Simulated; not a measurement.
# Cl4PdK2, PBEsol with spin-orbit coupling: a self-consistent calculation at fixed positions

Program: an electronic-structure code (development build), plane waves with its own PAW datasets. The cell is a known structure type with other elements put in, at an estimated volume. It was generated, and needn't be a real material.

## Input

Lengths are in Å, energies in eV and positions fractional. Keys for the starting density, mixing and convergence are left out.

```yaml
crystal:
  lattice:
    - [7.164952, 0.0, 0.0]
    - [0.0, 7.164952, 0.0]
    - [0.0, 0.0, 4.167064]
  atoms:
    - { symbol: Cl, position: [0.23323, 0.23323, 0.0] }
    - { symbol: Cl, position: [0.76677, 0.23323, 0.0] }
    - { symbol: Cl, position: [0.76677, 0.76677, 0.0] }
    - { symbol: Cl, position: [0.23323, 0.76677, 0.0] }
    - { symbol: Pd, position: [0.0, 0.0, 0.0] }
    - { symbol: K, position: [0.5, 0.0, 0.5] }
    - { symbol: K, position: [0.0, 0.5, 0.5] }
kpoints:
  mp_grid: { grid: [3, 3, 4], shift: [0.5, 0.5, 0.0] }
magnetization:
  noncollinear: true
  spin_orbit: true
scf:
  occupations: { method: fermi_dirac }
hamiltonian:
  pseudopotentials: { kind: paw_fr }
  xc: pbesol
basis:
  ecutwfc: 420
```

## Result

- Free energy: -14193.5717 eV per cell, -2027.6531 eV per atom (its zero depends on the PAW datasets)
- Energy extrapolated to zero smearing: -14193.5709 eV per cell
- Valence electrons: 64
- k-points at the start of the run: 9
- Spin: spinor wavefunctions, with every site's spin moment under 0.01 μB

Electrons near each atom are the smooth valence density's integral over a sphere (radii in Å: Cl 1.28, Pd 1.40, K 1.40). The spheres may overlap, only waves up to 11 Å⁻¹ are summed, and the values aren't ionic charges.

| Atom | Electrons |
|---|---|
| Cl 1 | 6.20 |
| Cl 2 | 6.20 |
| Cl 3 | 6.20 |
| Cl 4 | 6.20 |
| Pd 5 | 17.26 |
| K 6 | 7.80 |
| K 7 | 7.80 |

Long-wave Fourier components of the smooth valence density, as its integral over the cell times exp(-iG·r), in electrons:

| h k l | d, Å | Re | Im |
|---|---|---|---|
| 0 1 0 | 7.165 | 19.1 | 0.00 |
| 1 0 0 | 7.165 | 19.1 | 0.00 |
| 1 1 0 | 5.066 | 1.42 | 0.00 |
| 1 -1 0 | 5.066 | 1.42 | 0.00 |
| 0 0 1 | 4.167 | 21.1 | 0.00 |
| 0 1 1 | 3.602 | 14.8 | 0.00 |
| 0 1 -1 | 3.602 | 14.8 | 0.00 |
| 1 0 1 | 3.602 | 14.8 | 0.00 |
| 1 0 -1 | 3.602 | 14.8 | 0.00 |
| 0 2 0 | 3.583 | 7.64 | 0.00 |
| 2 0 0 | 3.583 | 7.64 | 0.00 |
| 1 1 1 | 3.218 | 22.9 | 0.00 |
| 1 1 -1 | 3.218 | 22.9 | 0.00 |
| 1 -1 1 | 3.218 | 22.9 | 0.00 |

This state isn't known to be the ground state.
